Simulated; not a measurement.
# Se16Ag8In8Zn, a composed functional: a self-consistent calculation at fixed positions

Program: an electronic-structure code (development build), plane waves with its own PAW datasets. The cell is a crystal's, with a point defect. It was generated, and needn't be a real material.

## Input

Lengths are in Å, energies in eV and positions fractional. Keys for the starting density, mixing and convergence are left out.

```yaml
crystal:
  lattice:
    - [-2.84692, 3.202707, 5.741908]
    - [9.317031, 3.386849, 6.051809]
    - [3.031062, 9.310809, -5.48993]
  atoms:
    - { symbol: Se, position: [0.102912, 0.191155, 0.065565] }
    - { symbol: Se, position: [0.625071, 0.729832, 0.0669] }
    - { symbol: Se, position: [0.60367, 0.190434, 0.541942] }
    - { symbol: Se, position: [0.085019, 0.69429, 0.544453] }
    - { symbol: Se, position: [0.112977, 0.089703, 0.445601] }
    - { symbol: Se, position: [0.611514, 0.554922, 0.45166] }
    - { symbol: Se, position: [0.59776, 0.065359, 0.933016] }
    - { symbol: Se, position: [0.122706, 0.551254, 0.91465] }
    - { symbol: Se, position: [0.633728, 0.41642, 0.815907] }
    - { symbol: Se, position: [0.131925, 0.934736, 0.808554] }
    - { symbol: Se, position: [0.091225, 0.439888, 0.323701] }
    - { symbol: Se, position: [0.61611, 0.927994, 0.319005] }
    - { symbol: Se, position: [0.102846, 0.300832, 0.684573] }
    - { symbol: Se, position: [0.625502, 0.827214, 0.688528] }
    - { symbol: Se, position: [0.62937, 0.314536, 0.177376] }
    - { symbol: Se, position: [0.104012, 0.819278, 0.170782] }
    - { symbol: Ag, position: [0.959777, 0.988275, 0.999783] }
    - { symbol: Ag, position: [0.475901, 0.503011, 0.003413] }
    - { symbol: Ag, position: [0.513131, 0.992845, 0.50522] }
    - { symbol: Ag, position: [0.986309, 0.481733, 0.503925] }
    - { symbol: Ag, position: [0.000829, 0.132205, 0.645418] }
    - { symbol: Ag, position: [0.501352, 0.621552, 0.63216] }
    - { symbol: Ag, position: [0.505153, 0.118676, 0.121443] }
    - { symbol: Ag, position: [0.986457, 0.636272, 0.120605] }
    - { symbol: In, position: [0.00508, 0.253242, 0.238596] }
    - { symbol: In, position: [0.517613, 0.726889, 0.262934] }
    - { symbol: In, position: [0.493978, 0.251465, 0.747312] }
    - { symbol: In, position: [0.981268, 0.756399, 0.736417] }
    - { symbol: In, position: [0.031613, 0.359877, 0.882235] }
    - { symbol: In, position: [0.49164, 0.876642, 0.862187] }
    - { symbol: In, position: [0.514386, 0.362783, 0.378674] }
    - { symbol: In, position: [0.022005, 0.864584, 0.37678] }
    - { symbol: Zn, position: [0.25401, 0.884941, 0.609548] }
kpoints:
  mp_grid: { grid: [3, 2, 2], shift: [0.0, 0.0, 0.5] }
magnetization:
  spin_polarized: false
scf:
  occupations: { method: fermi_dirac }
  lower_state_search: "off"
hamiltonian:
  pseudopotentials: { kind: paw }
  xc:
    exchange: { pbe: { weight: 1.0, kappa: 1.183, mu: 0.1975 } }
    correlation: pbesol
total_charge: -1
basis:
  ecutwfc: 420
```

## Result

- Free energy: -196230.7407 eV per cell, -5946.3861 eV per atom (its zero depends on the PAW datasets)
- Energy extrapolated to zero smearing: -196230.6405 eV per cell
- Valence electrons: 525
- k-points at the start of the run: 6
- Spin: not polarised

Electrons near each atom are the smooth valence density's integral over a sphere (radii in Å: Se 1.40, Ag 1.40, In 1.40, Zn 1.40). The spheres may overlap, only waves up to 11 Å⁻¹ are summed, and the values aren't ionic charges.

| Atom | Electrons |
|---|---|
| Se 1 | 15.25 |
| Se 2 | 15.23 |
| Se 3 | 15.22 |
| Se 4 | 15.19 |
| Se 5 | 15.09 |
| Se 6 | 15.18 |
| Se 7 | 15.20 |
| Se 8 | 15.13 |
| Se 9 | 15.05 |
| Se 10 | 15.20 |
| Se 11 | 15.10 |
| Se 12 | 15.05 |
| Se 13 | 15.28 |
| Se 14 | 15.37 |
| Se 15 | 15.10 |
| Se 16 | 15.17 |
| Ag 17 | 18.17 |
| Ag 18 | 18.07 |
| Ag 19 | 18.22 |
| Ag 20 | 18.24 |
| Ag 21 | 18.26 |
| Ag 22 | 18.03 |
| Ag 23 | 18.06 |
| Ag 24 | 18.06 |
| In 25 | 11.65 |
| In 26 | 11.53 |
| In 27 | 11.49 |
| In 28 | 11.61 |
| In 29 | 11.60 |
| In 30 | 11.70 |
| In 31 | 11.54 |
| In 32 | 11.54 |
| Zn 33 | 11.31 |

Long-wave Fourier components of the smooth valence density, as its integral over the cell times exp(-iG·r), in electrons:

| h k l | d, Å | Re | Im |
|---|---|---|---|
| 0 1 0 | 10.971 | 13.8 | 2.54 |
| 0 0 1 | 10.803 | -10.8 | 13.2 |
| 0 1 1 | 8.838 | -0.65 | 4.53 |
| 0 1 -1 | 6.909 | 1.19 | -11.9 |
| 1 0 0 | 6.855 | 4.30 | 0.48 |
| 1 1 0 | 6.653 | -5.06 | -6.94 |
| 1 0 -1 | 6.339 | -12.8 | 6.71 |
| 1 1 -1 | 5.747 | -8.84 | 13.7 |
| 1 1 1 | 5.586 | 26.1 | 42.0 |
| 0 2 0 | 5.486 | 8.55 | 4.19 |
| 0 2 1 | 5.451 | -10.2 | 4.61 |
| 0 0 2 | 5.402 | 30.3 | -35.0 |
| 0 1 2 | 5.389 | 9.78 | -14.6 |
| 1 0 1 | 5.360 | 13.5 | 4.61 |

This state isn't known to be the ground state.
